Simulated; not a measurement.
# O6Na4K2Ge2, r2SCAN: a self-consistent calculation at fixed positions

Program: an electronic-structure code (development build), plane waves with its own PAW datasets. The cell is a known structure type with other elements put in, at an estimated volume. It was generated, and needn't be a real material.

## Input

Lengths are in Å, energies in eV and positions fractional. Keys for the starting density, mixing and convergence are left out.

```yaml
crystal:
  lattice:
    - [6.156581, 0.0, 0.0]
    - [0.0, 5.711072, 0.0]
    - [0.0, 0.0, 5.67641]
  atoms:
    - { symbol: O, position: [0.25, 0.75, 0.0428] }
    - { symbol: O, position: [0.75, 0.25, 0.9572] }
    - { symbol: Na, position: [0.48, 0.75, 0.371] }
    - { symbol: Na, position: [0.02, 0.75, 0.371] }
    - { symbol: Na, position: [0.98, 0.25, 0.629] }
    - { symbol: Na, position: [0.52, 0.25, 0.629] }
    - { symbol: O, position: [0.25, 0.9623, 0.652] }
    - { symbol: O, position: [0.25, 0.5377, 0.652] }
    - { symbol: O, position: [0.75, 0.0377, 0.348] }
    - { symbol: O, position: [0.75, 0.4623, 0.348] }
    - { symbol: K, position: [0.75, 0.75, 0.9177] }
    - { symbol: K, position: [0.25, 0.25, 0.0823] }
    - { symbol: Ge, position: [0.25, 0.75, 0.7948] }
    - { symbol: Ge, position: [0.75, 0.25, 0.2052] }
kpoints:
  mp_grid: { grid: [3, 3, 3], shift: [0.0, 0.0, 0.0] }
magnetization:
  spin_polarized: false
scf:
  occupations: { method: fermi_dirac }
  lower_state_search: "off"
hamiltonian:
  pseudopotentials: { kind: paw }
  xc: r2scan
basis:
  ecutwfc: 500
```

## Result

- Free energy: -21046.4750 eV per cell, -1503.3196 eV per atom (its zero depends on the PAW datasets)
- Energy extrapolated to zero smearing: -21046.4395 eV per cell
- Valence electrons: 118
- k-points at the start of the run: 8
- Spin: not polarised

Electrons near each atom are the smooth valence density's integral over a sphere (radii in Å: O 0.95, Na 1.40, K 1.40, Ge 1.40). The spheres may overlap, only waves up to 11 Å⁻¹ are summed, and the values aren't ionic charges.

| Atom | Electrons |
|---|---|
| O 1 | 6.20 |
| O 2 | 6.20 |
| Na 3 | 8.46 |
| Na 4 | 8.46 |
| Na 5 | 8.46 |
| Na 6 | 8.46 |
| O 7 | 6.11 |
| O 8 | 6.11 |
| O 9 | 6.11 |
| O 10 | 6.11 |
| K 11 | 7.92 |
| K 12 | 7.92 |
| Ge 13 | 18.91 |
| Ge 14 | 18.91 |

Long-wave Fourier components of the smooth valence density, as its integral over the cell times exp(-iG·r), in electrons:

| h k l | d, Å | Re | Im |
|---|---|---|---|
| 0 0 1 | 5.676 | -4.86 | 0.00 |
| 1 1 0 | 4.187 | 28.8 | 0.00 |
| 1 -1 0 | 4.187 | -28.8 | 0.00 |
| 1 0 1 | 4.173 | 26.9 | 0.00 |
| 1 0 -1 | 4.173 | -26.9 | 0.00 |
| 0 1 1 | 4.026 | -6.87 | 0.00 |
| 0 1 -1 | 4.026 | 6.87 | 0.00 |
| 1 1 1 | 3.369 | 0.42 | 0.00 |
| 1 1 -1 | 3.369 | 0.42 | 0.00 |
| 1 -1 1 | 3.369 | -0.42 | 0.00 |
| 1 -1 -1 | 3.369 | -0.42 | 0.00 |
| 2 0 0 | 3.078 | -31.6 | 0.00 |
| 0 2 0 | 2.856 | -47.2 | 0.00 |
| 0 0 2 | 2.838 | -10.3 | 0.00 |

This state isn't known to be the ground state.
